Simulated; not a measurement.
# Lu2Si2O7, r2SCAN with spin-orbit coupling: a self-consistent calculation at fixed positions

Program: an electronic-structure code (development build), plane waves with its own PAW datasets. The cell is strained, with displaced atoms. It was generated, and needn't be a real material.

## Input

Lengths are in Å, energies in eV and positions fractional. Keys for the starting density, mixing and convergence are left out.

```yaml
crystal:
  lattice:
    - [3.496573, 4.708688, -0.0011]
    - [3.151075, -4.444257, -0.144821]
    - [1.061629, -0.036694, -4.635901]
  atoms:
    - { symbol: Lu, position: [0.307065, 0.680232, 0.999934] }
    - { symbol: Lu, position: [0.698934, 0.321091, 0.992621] }
    - { symbol: Si, position: [0.205457, 0.202313, 0.60649] }
    - { symbol: Si, position: [0.786241, 0.787625, 0.411058] }
    - { symbol: O, position: [0.994697, 0.992798, 0.502478] }
    - { symbol: O, position: [0.378339, 0.373313, 0.274717] }
    - { symbol: O, position: [0.600633, 0.59582, 0.726911] }
    - { symbol: O, position: [0.397819, 0.084295, 0.777344] }
    - { symbol: O, position: [0.905757, 0.61904, 0.219307] }
    - { symbol: O, position: [0.61005, 0.933211, 0.216467] }
    - { symbol: O, position: [0.082323, 0.377034, 0.78685] }
kpoints:
  mp_grid: { grid: [4, 4, 4], shift: [0.5, 0.5, 0.5] }
magnetization:
  noncollinear: true
  spin_orbit: true
scf:
  occupations: { method: fermi_dirac }
hamiltonian:
  pseudopotentials: { kind: paw_fr }
  xc: r2scan
basis:
  ecutwfc: 500
```

## Result

- Free energy: -34714.3179 eV per cell, -3155.8471 eV per atom (its zero depends on the PAW datasets)
- Energy extrapolated to zero smearing: -34714.3179 eV per cell
- Valence electrons: 100
- k-points at the start of the run: 32
- Spin: spinor wavefunctions, with every site's spin moment under 0.01 μB

Electrons near each atom are the smooth valence density's integral over a sphere (radii in Å: Lu 1.40, Si 1.40, O 0.95). The spheres may overlap, only waves up to 11 Å⁻¹ are summed, and the values aren't ionic charges.

| Atom | Electrons |
|---|---|
| Lu 1 | 23.04 |
| Lu 2 | 23.18 |
| Si 3 | 6.71 |
| Si 4 | 6.82 |
| O 5 | 6.10 |
| O 6 | 5.88 |
| O 7 | 5.91 |
| O 8 | 5.86 |
| O 9 | 5.88 |
| O 10 | 5.84 |
| O 11 | 5.88 |

Long-wave Fourier components of the smooth valence density, as the integral over the cell of the density times exp(-iG·r), in electrons:

| h k l | d, Å | Re | Im |
|---|---|---|---|
| 1 0 0 | 5.476 | -15.6 | 0.51 |
| 0 1 0 | 5.063 | -18.1 | -1.15 |
| 0 0 1 | 4.609 | 35.3 | 1.18 |
| 1 -1 0 | 4.564 | -16.1 | -0.22 |
| 1 0 1 | 3.908 | -11.3 | -0.40 |
| 0 1 1 | 3.839 | -13.5 | -1.25 |
| 1 -1 -1 | 3.301 | -35.1 | 1.23 |
| 1 0 -1 | 3.238 | -20.8 | 0.78 |
| 1 1 0 | 3.216 | 21.3 | 0.00 |
| 1 -1 1 | 3.189 | -34.2 | 0.39 |
| 0 1 -1 | 3.096 | -25.1 | 0.68 |
| 1 1 1 | 3.007 | 40.1 | 1.06 |
| 2 -1 0 | 2.843 | 28.6 | -0.98 |
| 2 0 0 | 2.738 | -14.9 | 1.61 |

This state isn't known to be the ground state.
